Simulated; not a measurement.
# O6NdNbBa2, PBE: a self-consistent calculation at fixed positions

Program: an electronic-structure code (development build), plane waves with its own PAW datasets. The cell is strained, with displaced atoms. It was generated, and needn't be a real material.

## Input

Lengths are in Å, energies in eV and positions fractional. Keys for the starting density, mixing and convergence are left out.

```yaml
crystal:
  lattice:
    - [2.830828, 2.997971, 4.047536]
    - [2.813688, -3.179729, 4.188379]
    - [3.160461, 3.196965, -4.409075]
  atoms:
    - { symbol: O, position: [0.28332, 0.951575, 0.196212] }
    - { symbol: O, position: [0.254831, 0.525802, 0.79291] }
    - { symbol: O, position: [0.706187, 0.072135, 0.811791] }
    - { symbol: O, position: [0.754479, 0.469879, 0.177829] }
    - { symbol: Nd, position: [0.01501, 0.498157, 0.505098] }
    - { symbol: O, position: [0.262541, 0.543596, 0.251515] }
    - { symbol: O, position: [0.724021, 0.45709, 0.720536] }
    - { symbol: Nb, position: [0.514314, 0.503661, 0.004644] }
    - { symbol: Ba, position: [0.766351, 0.989529, 0.236914] }
    - { symbol: Ba, position: [0.231072, 0.990027, 0.740597] }
kpoints:
  mp_grid: { grid: [4, 4, 4], shift: [0.5, 0.0, 0.0] }
magnetization:
  spin_polarized: false
scf:
  occupations: { method: fermi_dirac }
  lower_state_search: "off"
hamiltonian:
  pseudopotentials: { kind: paw }
  xc: pbe
basis:
  ecutwfc: 420
```

## Result

- Free energy: -27198.8275 eV per cell, -2719.8827 eV per atom (its zero depends on the PAW datasets)
- Energy extrapolated to zero smearing: -27198.4984 eV per cell
- Valence electrons: 83
- k-points at the start of the run: 32
- Spin: not polarised

Electrons near each atom are the smooth valence density's integral over a sphere (radii in Å: O 0.95, Nd 1.40, Nb 1.40, Ba 1.40). The spheres may overlap, only waves up to 11 Å⁻¹ are summed, and the values aren't ionic charges.

| Atom | Electrons |
|---|---|
| O 1 | 5.73 |
| O 2 | 5.70 |
| O 3 | 5.77 |
| O 4 | 5.81 |
| Nd 5 | 11.67 |
| O 6 | 5.73 |
| O 7 | 5.73 |
| Nb 8 | 12.84 |
| Ba 9 | 7.37 |
| Ba 10 | 7.37 |

Long-wave Fourier components of the smooth valence density, as its integral over the cell times exp(-iG·r), in electrons:

| h k l | d, Å | Re | Im |
|---|---|---|---|
| 0 1 -1 | 5.094 | -3.57 | 0.79 |
| 0 0 1 | 5.051 | 6.51 | 0.27 |
| 1 0 0 | 4.875 | -2.15 | -0.28 |
| 1 1 0 | 4.703 | 8.51 | -0.02 |
| 1 0 1 | 4.294 | -18.0 | 2.31 |
| 0 1 0 | 4.282 | -17.9 | -0.04 |
| 1 1 -1 | 4.216 | 17.6 | -2.03 |
| 0 1 -2 | 3.148 | -13.1 | -3.04 |
| 1 -1 1 | 3.086 | 11.9 | -1.49 |
| 1 0 -1 | 3.038 | -12.2 | 2.33 |
| 1 1 1 | 2.981 | 11.9 | 0.22 |
| 1 2 -1 | 2.971 | -12.2 | 0.17 |
| 2 1 0 | 2.886 | -11.0 | 2.25 |
| 1 -1 2 | 2.670 | -5.84 | -0.63 |

This state isn't known to be the ground state.
